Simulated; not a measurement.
# N2Ti2I2, a composed functional: a self-consistent calculation at fixed positions

Program: an electronic-structure code (development build), plane waves with its own PAW datasets. The cell is strained, with displaced atoms. It was generated, and needn't be a real material.

## Input

Lengths are in Å, energies in eV and positions fractional. Keys for the starting density, mixing and convergence are left out.

```yaml
crystal:
  lattice:
    - [4.032984, -0.009359, -0.020499]
    - [-0.008348, 3.537105, -0.007251]
    - [-0.046579, -0.018474, 9.000092]
  atoms:
    - { symbol: "N", position: [0.943093, 0.925638, 0.929713], spin: 0.0 }
    - { symbol: "N", position: [0.474848, 0.537585, 0.088895], spin: 0.0 }
    - { symbol: Ti, position: [0.037433, 0.47754, 0.084358], spin: 1.0 }
    - { symbol: Ti, position: [0.488856, 0.009718, 0.908397], spin: 1.0 }
    - { symbol: I, position: [0.982719, 0.921808, 0.336779], spin: 0.0 }
    - { symbol: I, position: [0.520281, 0.535368, 0.669434], spin: 0.0 }
kpoints:
  mp_grid: { grid: [3, 3, 1], shift: [0, 0, 0] }
magnetization:
  spin_polarized: true
scf:
  occupations: { method: gaussian, width: 0.0305 }
hamiltonian:
  pseudopotentials: { kind: paw }
  xc:
    exchange: pbe
    correlation: pbe
    exx: [{ coeff: 0.347, omega: 0.497 }, { coeff: 0.083 }]
basis:
  ecutwfc: 420
```

## Result

The hybrid ran on the mesh above. Its free energy and density were then corrected to a 5×5×2 mesh, by adding the change that a PBE run showed between the two meshes.

- Free energy: -20808.6463 eV per cell, -3468.1077 eV per atom (its zero depends on the PAW datasets)
- Valence electrons: 68
- k-points at the start of the run: 5
- Spin: collinear, with every site's spin moment under 0.01 μB

Electrons near each atom are the smooth valence density's integral over a sphere (radii in Å: N 1.02, Ti 1.40, I 1.40). The spheres may overlap, only waves up to 11 Å⁻¹ are summed, and the values aren't ionic charges.

| Atom | Electrons |
|---|---|
| N 1 | 4.89 |
| N 2 | 4.87 |
| Ti 3 | 11.32 |
| Ti 4 | 11.04 |
| I 5 | 15.12 |
| I 6 | 15.13 |

Long-wave Fourier components of the smooth valence density, as its integral over the cell times exp(-iG·r), in electrons:

| h k l | d, Å | Re | Im |
|---|---|---|---|
| 0 0 1 | 9.000 | 11.4 | 0.19 |
| 0 0 2 | 4.500 | -0.42 | 0.39 |
| 1 0 0 | 4.033 | -0.35 | 1.07 |
| 1 0 -1 | 3.694 | 1.49 | 22.2 |
| 1 0 1 | 3.666 | -2.18 | -27.7 |
| 0 1 0 | 3.537 | -1.33 | 9.07 |
| 0 1 -1 | 3.297 | -1.81 | 3.41 |
| 0 1 1 | 3.287 | 1.70 | -9.12 |
| 1 0 -2 | 3.019 | 4.13 | -12.2 |
| 0 0 3 | 3.000 | 19.5 | -1.43 |
| 1 0 2 | 2.988 | -0.64 | 8.60 |
| 0 1 -2 | 2.786 | 4.06 | -34.8 |
| 0 1 2 | 2.775 | -2.15 | 29.6 |
| 1 -1 0 | 2.665 | 10.9 | -0.06 |

This state isn't known to be the ground state.
